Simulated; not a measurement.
# Ge4W2, r2SCAN: a self-consistent calculation at fixed positions

Program: an electronic-structure code (development build), plane waves with its own PAW datasets. The cell is a crystal's, with a point defect. It was generated, and needn't be a real material.

## Input

Lengths are in Å, energies in eV and positions fractional. Keys for the starting density, mixing and convergence are left out.

```yaml
crystal:
  lattice:
    - [-1.498414, 1.653364, 4.154216]
    - [3.226292, 0.049583, 0.072901]
    - [0.099166, 6.696823, 0.006404]
  atoms:
    - { symbol: Ge, position: [0.669656, 0.338641, 0.821275] }
    - { symbol: Ge, position: [0.671556, 0.311922, 0.329944] }
    - { symbol: W, position: [0.334932, 0.667697, 0.654892] }
    - { symbol: Ge, position: [0.319261, 0.666136, 0.173998] }
    - { symbol: W, position: [0.989744, 0.994253, 0.004863] }
    - { symbol: Ge, position: [0.994821, 0.985438, 0.501634] }
kpoints:
  mp_grid: { grid: [4, 6, 3], shift: [0.0, 0.5, 0.0] }
magnetization:
  spin_polarized: false
scf:
  occupations: { method: cold, width: 0.18 }
  lower_state_search: "off"
hamiltonian:
  pseudopotentials: { kind: paw }
  xc: r2scan
basis:
  ecutwfc: 500
```

## Result

- Free energy: -38001.9491 eV per cell, -6333.6582 eV per atom (its zero depends on the PAW datasets)
- Energy extrapolated to zero smearing: -38001.9464 eV per cell
- Valence electrons: 84
- k-points at the start of the run: 36
- Spin: not polarised

Electrons near each atom are the smooth valence density's integral over a sphere (radii in Å: Ge 1.40, W 1.40). The spheres may overlap, only waves up to 11 Å⁻¹ are summed, and the values aren't ionic charges.

| Atom | Electrons |
|---|---|
| Ge 1 | 13.32 |
| Ge 2 | 13.35 |
| W 3 | 12.61 |
| Ge 4 | 13.23 |
| W 5 | 12.57 |
| Ge 6 | 13.34 |

Long-wave Fourier components of the smooth valence density, as its integral over the cell times exp(-iG·r), in electrons:

| h k l | d, Å | Re | Im |
|---|---|---|---|
| 0 0 1 | 6.214 | -2.20 | -1.25 |
| 1 0 1 | 4.289 | -2.72 | -0.51 |
| 1 0 0 | 4.186 | 0.55 | 2.10 |
| 1 0 2 | 3.109 | -0.68 | -2.98 |
| 0 0 2 | 3.107 | -2.46 | 0.16 |
| 0 1 0 | 3.053 | -0.26 | -1.19 |
| 1 0 -1 | 2.994 | 0.75 | -0.99 |
| 1 -1 0 | 2.964 | -3.05 | -1.97 |
| 0 1 1 | 2.915 | -1.30 | 0.28 |
| 1 -1 1 | 2.811 | 0.78 | 3.81 |
| 0 1 -1 | 2.594 | -5.49 | 0.55 |
| 1 -1 -1 | 2.558 | -5.69 | -1.91 |
| 0 1 2 | 2.357 | 43.3 | 2.90 |
| 1 -1 2 | 2.288 | 42.0 | 0.20 |

This state isn't known to be the ground state.
